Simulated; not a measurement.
# O3BaZr, PBE: a self-consistent calculation at fixed positions

Program: an electronic-structure code (development build), plane waves with its own PAW datasets. The cell is disordered. It was generated, and needn't be a real material.

## Input

Lengths are in Å, energies in eV and positions fractional. Keys for the starting density, mixing and convergence are left out.

```yaml
crystal:
  lattice:
    - [4.49299, -0.229839, -0.287748]
    - [-0.139109, 3.651116, 0.004799]
    - [-0.09042, 0.088803, 4.883502]
  atoms:
    - { symbol: O, position: [0.306546, 0.085262, 0.345709] }
    - { symbol: O, position: [0.50404, 0.285099, 0.908991] }
    - { symbol: O, position: [0.559155, 0.865845, 0.010835] }
    - { symbol: Ba, position: [0.038334, 0.551991, 0.045522] }
    - { symbol: Zr, position: [0.585424, 0.617819, 0.51144] }
kpoints:
  mp_grid: { grid: [4, 5, 4], shift: [0.5, 0.5, 0.5] }
magnetization:
  spin_polarized: false
scf:
  occupations: { method: fermi_dirac }
  lower_state_search: "off"
hamiltonian:
  pseudopotentials: { kind: paw }
  xc: pbe
basis:
  ecutwfc: 420
```

## Result

- Free energy: -11833.2283 eV per cell, -2366.6457 eV per atom (its zero depends on the PAW datasets)
- Energy extrapolated to zero smearing: -11833.1546 eV per cell
- Valence electrons: 40
- k-points at the start of the run: 40
- Spin: not polarised

Electrons near each atom are the smooth valence density's integral over a sphere (radii in Å: O 0.95, Ba 1.40, Zr 1.40). The spheres may overlap, only waves up to 11 Å⁻¹ are summed, and the values aren't ionic charges.

| Atom | Electrons |
|---|---|
| O 1 | 5.58 |
| O 2 | 5.57 |
| O 3 | 5.55 |
| Ba 4 | 7.59 |
| Zr 5 | 9.87 |

Long-wave Fourier components of the smooth valence density, as its integral over the cell times exp(-iG·r), in electrons:

| h k l | d, Å | Re | Im |
|---|---|---|---|
| 0 0 1 | 4.868 | 4.20 | -3.16 |
| 1 0 0 | 4.475 | -13.3 | -0.25 |
| 0 1 0 | 3.639 | -3.37 | 2.63 |
| 1 0 -1 | 3.437 | 6.57 | 2.57 |
| 1 0 1 | 3.168 | -2.31 | -2.03 |
| 1 -1 0 | 2.953 | 2.51 | -3.74 |
| 0 1 1 | 2.933 | 1.74 | -5.15 |
| 0 1 -1 | 2.897 | 0.36 | 1.56 |
| 1 1 0 | 2.709 | -6.76 | -4.06 |
| 1 -1 -1 | 2.600 | -7.29 | 0.51 |
| 1 -1 1 | 2.455 | -8.37 | 2.40 |
| 0 0 2 | 2.434 | 10.1 | 4.64 |
| 1 1 -1 | 2.409 | -0.40 | 4.28 |
| 1 1 1 | 2.328 | -6.73 | 11.1 |

This state isn't known to be the ground state.
